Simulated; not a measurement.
# Bi2O2Cl2Br, a composed functional: a self-consistent calculation at fixed positions

Program: an electronic-structure code (development build), plane waves with its own PAW datasets. The cell is a crystal's, with a point defect. It was generated, and needn't be a real material.

## Input

Lengths are in Å, energies in eV and positions fractional. Keys for the starting density, mixing and convergence are left out.

```yaml
crystal:
  lattice:
    - [4.189922, 0.07066, 0.043001]
    - [0.07066, 4.233022, -0.034615]
    - [0.08147, -0.065582, 8.101861]
  atoms:
    - { symbol: Bi, position: [0.994917, 0.516732, 0.172787] }
    - { symbol: Bi, position: [0.530018, 0.997645, 0.813563] }
    - { symbol: O, position: [0.038151, 0.002883, 0.009984] }
    - { symbol: O, position: [0.504204, 0.484496, 0.000977] }
    - { symbol: Cl, position: [0.045776, 0.503979, 0.648782] }
    - { symbol: Cl, position: [0.485085, 0.024697, 0.350284] }
    - { symbol: Br, position: [0.979348, 0.972453, 0.472258] }
kpoints:
  mp_grid: { grid: [4, 4, 3], shift: [0.0, 0.0, 0.0] }
magnetization:
  spin_polarized: false
scf:
  occupations: { method: fermi_dirac }
  lower_state_search: "off"
hamiltonian:
  pseudopotentials: { kind: paw }
  xc:
    exchange: { pbe: { weight: 1.0, kappa: 0.681, mu: 0.1706 } }
    correlation: { pbe: { weight: 1.0, beta: 0.0779 } }
total_charge: 1
basis:
  ecutwfc: 420
```

## Result

- Free energy: -30615.9499 eV per cell, -4373.7071 eV per atom (its zero depends on the PAW datasets)
- Energy extrapolated to zero smearing: -30615.9165 eV per cell
- Valence electrons: 62
- k-points at the start of the run: 26
- Spin: not polarised

Electrons near each atom are the smooth valence density's integral over a sphere (radii in Å: Bi 1.40, O 0.95, Cl 1.28, Br 1.40). The spheres may overlap, only waves up to 11 Å⁻¹ are summed, and the values aren't ionic charges.

| Atom | Electrons |
|---|---|
| Bi 1 | 12.38 |
| Bi 2 | 12.30 |
| O 3 | 5.41 |
| O 4 | 5.40 |
| Cl 5 | 6.15 |
| Cl 6 | 6.20 |
| Br 7 | 6.16 |

Long-wave Fourier components of the smooth valence density, as its integral over the cell times exp(-iG·r), in electrons:

| h k l | d, Å | Re | Im |
|---|---|---|---|
| 0 0 1 | 8.100 | 9.57 | -0.95 |
| 0 1 0 | 4.231 | 4.10 | 0.75 |
| 1 0 0 | 4.188 | 4.25 | -0.14 |
| 0 0 2 | 4.050 | -1.26 | -0.43 |
| 0 1 -1 | 3.776 | -4.48 | -9.36 |
| 1 0 1 | 3.752 | -3.73 | -10.6 |
| 0 1 1 | 3.724 | -3.98 | 8.57 |
| 1 0 -1 | 3.689 | -2.35 | 11.0 |
| 1 1 0 | 3.028 | -11.0 | 3.30 |
| 0 1 -2 | 2.950 | 0.47 | -19.0 |
| 1 0 2 | 2.942 | 1.56 | -18.7 |
| 1 -1 0 | 2.927 | -10.2 | -1.05 |
| 0 1 2 | 2.901 | 2.25 | 17.6 |
| 1 0 -2 | 2.881 | 4.73 | 15.6 |

This state isn't known to be the ground state.
